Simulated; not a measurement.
# Ga4NaAs, PBE: a self-consistent calculation at fixed positions

Program: an electronic-structure code (development build), plane waves with its own PAW datasets. The cell is a crystal's, with a point defect. It was generated, and needn't be a real material.

## Input

Lengths are in Å, energies in eV and positions fractional. Keys for the starting density, mixing and convergence are left out.

```yaml
crystal:
  lattice:
    - [-0.018692, 4.449152, -0.023223]
    - [4.377703, -0.018692, 0.002023]
    - [2.176826, 2.245998, -5.794468]
  atoms:
    - { symbol: Ga, position: [0.347261, 0.366107, 0.252011] }
    - { symbol: Ga, position: [0.66767, 0.645515, 0.741984] }
    - { symbol: Na, position: [0.012, 0.012013, 0.990847] }
    - { symbol: Ga, position: [0.731716, 0.277853, 0.483548] }
    - { symbol: Ga, position: [0.26436, 0.737205, 0.505027] }
    - { symbol: As, position: [0.474408, 0.225716, 0.007954] }
kpoints:
  mp_grid: { grid: [4, 5, 3], shift: [0.0, 0.5, 0.0] }
magnetization:
  spin_polarized: false
scf:
  occupations: { method: fermi_dirac }
  lower_state_search: "off"
hamiltonian:
  pseudopotentials: { kind: paw }
  xc: pbe
basis:
  ecutwfc: 420
```

## Result

- Free energy: -21468.9232 eV per cell, -3578.1539 eV per atom (its zero depends on the PAW datasets)
- Energy extrapolated to zero smearing: -21468.8943 eV per cell
- Valence electrons: 76
- k-points at the start of the run: 31
- Spin: not polarised

Electrons near each atom are the smooth valence density's integral over a sphere (radii in Å: Ga 1.40, Na 1.40, As 1.40). The spheres may overlap, only waves up to 11 Å⁻¹ are summed, and the values aren't ionic charges.

| Atom | Electrons |
|---|---|
| Ga 1 | 13.24 |
| Ga 2 | 12.64 |
| Na 3 | 8.55 |
| Ga 4 | 12.02 |
| Ga 5 | 12.02 |
| As 6 | 15.39 |

Long-wave Fourier components of the smooth valence density, as its integral over the cell times exp(-iG·r), in electrons:

| h k l | d, Å | Re | Im |
|---|---|---|---|
| 0 0 1 | 5.784 | -2.51 | -1.03 |
| 1 0 1 | 4.167 | -18.5 | -0.81 |
| 1 0 0 | 4.138 | -17.8 | -1.98 |
| 0 1 0 | 4.095 | -6.84 | -11.8 |
| 0 1 1 | 4.093 | -5.81 | -11.8 |
| 1 -1 0 | 3.134 | 7.22 | -11.7 |
| 1 1 1 | 3.107 | 3.25 | 8.19 |
| 1 0 2 | 2.929 | 2.90 | -0.81 |
| 1 0 -1 | 2.899 | 12.7 | -4.00 |
| 0 1 -1 | 2.895 | 26.0 | -11.7 |
| 0 1 2 | 2.892 | 19.4 | -9.70 |
| 0 0 2 | 2.892 | 16.2 | 0.34 |
| 1 -1 1 | 2.764 | 24.1 | -7.60 |
| 1 -1 -1 | 2.746 | 21.2 | -9.37 |

This state isn't known to be the ground state.
